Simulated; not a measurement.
# RbZn4P3, a composed functional: a self-consistent calculation at fixed positions

Program: an electronic-structure code (development build), plane waves with its own PAW datasets. The cell is strained, with displaced atoms. It was generated, and needn't be a real material.

## Input

Lengths are in Å, energies in eV and positions fractional. Keys for the starting density, mixing and convergence are left out.

```yaml
crystal:
  lattice:
    - [4.095883, 0.08931, 0.043071]
    - [0.08931, 4.037915, 0.006761]
    - [0.106837, 0.01677, 9.866043]
  atoms:
    - { symbol: Rb, position: [0.016052, 0.005561, 0.499934] }
    - { symbol: Zn, position: [0.002108, 0.507117, 0.154205] }
    - { symbol: Zn, position: [0.500701, 0.006682, 0.154209] }
    - { symbol: Zn, position: [0.999663, 0.505137, 0.843798] }
    - { symbol: Zn, position: [0.513856, 0.991219, 0.841523] }
    - { symbol: P, position: [0.505208, 0.499066, 0.287033] }
    - { symbol: P, position: [0.50792, 0.499694, 0.712619] }
    - { symbol: P, position: [0.995448, 0.000585, 0.003995] }
kpoints:
  mp_grid: { grid: [5, 5, 2], shift: [0.0, 0.5, 0.0] }
magnetization:
  spin_polarized: false
scf:
  occupations: { method: fermi_dirac }
  lower_state_search: "off"
hamiltonian:
  pseudopotentials: { kind: paw }
  xc: { exchange: { slater: 0.7, rpbe: 0.3 }, correlation: lyp }
basis:
  ecutwfc: 420
```

## Result

- Free energy: -18338.7688 eV per cell, -2292.3461 eV per atom (its zero depends on the PAW datasets)
- Energy extrapolated to zero smearing: -18338.7596 eV per cell
- Valence electrons: 72
- k-points at the start of the run: 26
- Spin: not polarised

Electrons near each atom are the smooth valence density's integral over a sphere (radii in Å: Rb 1.40, Zn 1.40, P 1.39). The spheres may overlap, only waves up to 11 Å⁻¹ are summed, and the values aren't ionic charges.

| Atom | Electrons |
|---|---|
| Rb 1 | 7.42 |
| Zn 2 | 11.40 |
| Zn 3 | 11.41 |
| Zn 4 | 11.36 |
| Zn 5 | 11.39 |
| P 6 | 4.54 |
| P 7 | 4.55 |
| P 8 | 4.71 |

Long-wave Fourier components of the smooth valence density, as its integral over the cell times exp(-iG·r), in electrons:

| h k l | d, Å | Re | Im |
|---|---|---|---|
| 0 0 1 | 9.864 | 19.9 | 0.12 |
| 0 0 2 | 4.932 | -11.9 | -0.48 |
| 1 0 0 | 4.092 | 2.58 | 0.54 |
| 0 1 0 | 4.035 | 2.55 | 0.64 |
| 1 0 1 | 3.809 | -2.02 | 0.88 |
| 1 0 -1 | 3.752 | -0.39 | 1.07 |
| 0 1 1 | 3.738 | -2.16 | 0.64 |
| 0 1 -1 | 3.731 | -0.81 | 0.65 |
| 0 0 3 | 3.288 | -34.2 | -1.18 |
| 1 0 2 | 3.183 | 9.59 | -0.79 |
| 0 1 2 | 3.127 | 8.94 | -0.65 |
| 0 1 -2 | 3.119 | 10.2 | -0.26 |
| 1 0 -2 | 3.117 | 10.7 | -0.85 |
| 1 1 0 | 2.938 | -24.0 | 0.76 |

This state isn't known to be the ground state.
